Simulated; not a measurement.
# HoSi2Mn2, PBE: a self-consistent calculation at fixed positions

Program: an electronic-structure code (development build), plane waves with its own PAW datasets. The cell is disordered. It was generated, and needn't be a real material.

## Input

Lengths are in Å, energies in eV and positions fractional. Keys for the starting density, mixing and convergence are left out.

```yaml
crystal:
  lattice:
    - [4.660971, 0.389272, 0.820447]
    - [-0.26057, 4.340355, -0.376153]
    - [-0.032836, -0.567347, 4.395167]
  atoms:
    - { symbol: Ho, position: [0.202648, 0.4684, 0.837887] }
    - { symbol: Si, position: [0.536473, 0.976509, 0.884757] }
    - { symbol: Si, position: [0.921991, 0.034856, 0.122801] }
    - { symbol: Mn, position: [0.345315, 0.877397, 0.394862] }
    - { symbol: Mn, position: [0.83595, 0.64944, 0.440835] }
kpoints:
  mp_grid: { grid: [4, 4, 4], shift: [0.5, 0.5, 0.0] }
magnetization:
  spin_polarized: false
scf:
  occupations: { method: fermi_dirac }
  lower_state_search: "off"
hamiltonian:
  pseudopotentials: { kind: paw }
  xc: pbe
basis:
  ecutwfc: 420
```

## Result

- Free energy: -20383.9315 eV per cell, -4076.7863 eV per atom (its zero depends on the PAW datasets)
- Energy extrapolated to zero smearing: -20383.5535 eV per cell
- Valence electrons: 59
- k-points at the start of the run: 32
- Spin: not polarised

Electrons near each atom are the smooth valence density's integral over a sphere (radii in Å: Ho 1.40, Si 1.40, Mn 1.40). The spheres may overlap, only waves up to 11 Å⁻¹ are summed, and the values aren't ionic charges.

| Atom | Electrons |
|---|---|
| Ho 1 | 19.20 |
| Si 2 | 3.68 |
| Si 3 | 3.51 |
| Mn 4 | 14.57 |
| Mn 5 | 14.51 |

Long-wave Fourier components of the smooth valence density, as the integral over the cell of the density times exp(-iG·r), in electrons:

| h k l | d, Å | Re | Im |
|---|---|---|---|
| 1 0 0 | 4.688 | 4.14 | -14.3 |
| 0 0 1 | 4.276 | -9.44 | 1.87 |
| 0 1 0 | 4.261 | -10.3 | 15.2 |
| 1 0 1 | 3.443 | 11.9 | -4.76 |
| 0 1 -1 | 3.409 | -15.9 | -1.40 |
| 1 1 0 | 3.221 | -15.8 | 1.35 |
| 1 -1 0 | 3.089 | -7.85 | 3.13 |
| 1 0 -1 | 2.935 | -7.44 | -11.3 |
| 1 -1 1 | 2.888 | -12.3 | 20.4 |
| 0 1 1 | 2.737 | 3.40 | -26.9 |
| 1 1 -1 | 2.643 | 19.6 | 17.5 |
| 1 1 1 | 2.508 | -10.3 | 10.3 |
| 2 0 0 | 2.344 | -15.9 | 9.63 |
| 1 -1 -1 | 2.241 | 15.6 | 11.5 |

This state isn't known to be the ground state. Spin polarisation was switched off, and a magnetic state may lie much lower.
